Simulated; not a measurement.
# P8V4, r2SCAN: a self-consistent calculation at fixed positions

Program: an electronic-structure code (development build), plane waves with its own PAW datasets. The cell is a known structure type with other elements put in, at an estimated volume. It was generated, and needn't be a real material.

## Input

Lengths are in Å, energies in eV and positions fractional. Keys for the starting density, mixing and convergence are left out.

```yaml
crystal:
  lattice:
    - [5.601602, 0.0, 0.0]
    - [0.0, 5.601602, 0.0]
    - [0.0, 0.0, 5.601602]
  atoms:
    - { symbol: P, position: [0.39047, 0.39047, 0.39047] }
    - { symbol: P, position: [0.10953, 0.60953, 0.89047] }
    - { symbol: P, position: [0.89047, 0.10953, 0.60953] }
    - { symbol: P, position: [0.60953, 0.89047, 0.10953] }
    - { symbol: P, position: [0.60953, 0.60953, 0.60953] }
    - { symbol: P, position: [0.89047, 0.39047, 0.10953] }
    - { symbol: P, position: [0.10953, 0.89047, 0.39047] }
    - { symbol: P, position: [0.39047, 0.10953, 0.89047] }
    - { symbol: V, position: [0.0, 0.0, 0.0] }
    - { symbol: V, position: [0.5, 0.0, 0.5] }
    - { symbol: V, position: [0.5, 0.5, 0.0] }
    - { symbol: V, position: [0.0, 0.5, 0.5] }
kpoints:
  mp_grid: { grid: [3, 3, 3], shift: [0.5, 0.5, 0.5] }
magnetization:
  spin_polarized: false
scf:
  occupations: { method: fermi_dirac }
  lower_state_search: "off"
hamiltonian:
  pseudopotentials: { kind: paw }
  xc: r2scan
basis:
  ecutwfc: 500
```

## Result

- Free energy: -17740.7516 eV per cell, -1478.3960 eV per atom (its zero depends on the PAW datasets)
- Energy extrapolated to zero smearing: -17740.4783 eV per cell
- Valence electrons: 92
- k-points at the start of the run: 4
- Spin: not polarised

Electrons near each atom are the smooth valence density's integral over a sphere (radii in Å: P 1.39, V 1.40). The spheres may overlap, only waves up to 11 Å⁻¹ are summed, and the values aren't ionic charges.

| Atom | Electrons |
|---|---|
| P 1 | 5.01 |
| P 2 | 5.01 |
| P 3 | 5.01 |
| P 4 | 5.01 |
| P 5 | 5.01 |
| P 6 | 5.01 |
| P 7 | 5.01 |
| P 8 | 5.01 |
| V 9 | 12.66 |
| V 10 | 12.66 |
| V 11 | 12.66 |
| V 12 | 12.66 |

Long-wave Fourier components of the smooth valence density, as its integral over the cell times exp(-iG·r), in electrons:

| h k l | d, Å | Re | Im |
|---|---|---|---|
| 1 1 1 | 3.234 | 27.4 | 0.00 |
| 1 1 -1 | 3.234 | 27.4 | 0.00 |
| 1 -1 1 | 3.234 | 27.4 | 0.00 |
| 1 -1 -1 | 3.234 | 27.4 | 0.00 |
| 0 0 2 | 2.801 | 33.9 | 0.00 |
| 0 2 0 | 2.801 | 33.9 | 0.00 |
| 2 0 0 | 2.801 | 33.9 | 0.00 |
| 0 2 1 | 2.505 | 5.59 | 0.00 |
| 0 2 -1 | 2.505 | -5.59 | 0.00 |
| 1 0 2 | 2.505 | 5.59 | 0.00 |
| 1 0 -2 | 2.505 | -5.59 | 0.00 |
| 2 1 0 | 2.505 | 5.59 | 0.00 |
| 2 -1 0 | 2.505 | -5.59 | 0.00 |
| 1 1 2 | 2.287 | -2.97 | 0.00 |

This state isn't known to be the ground state.
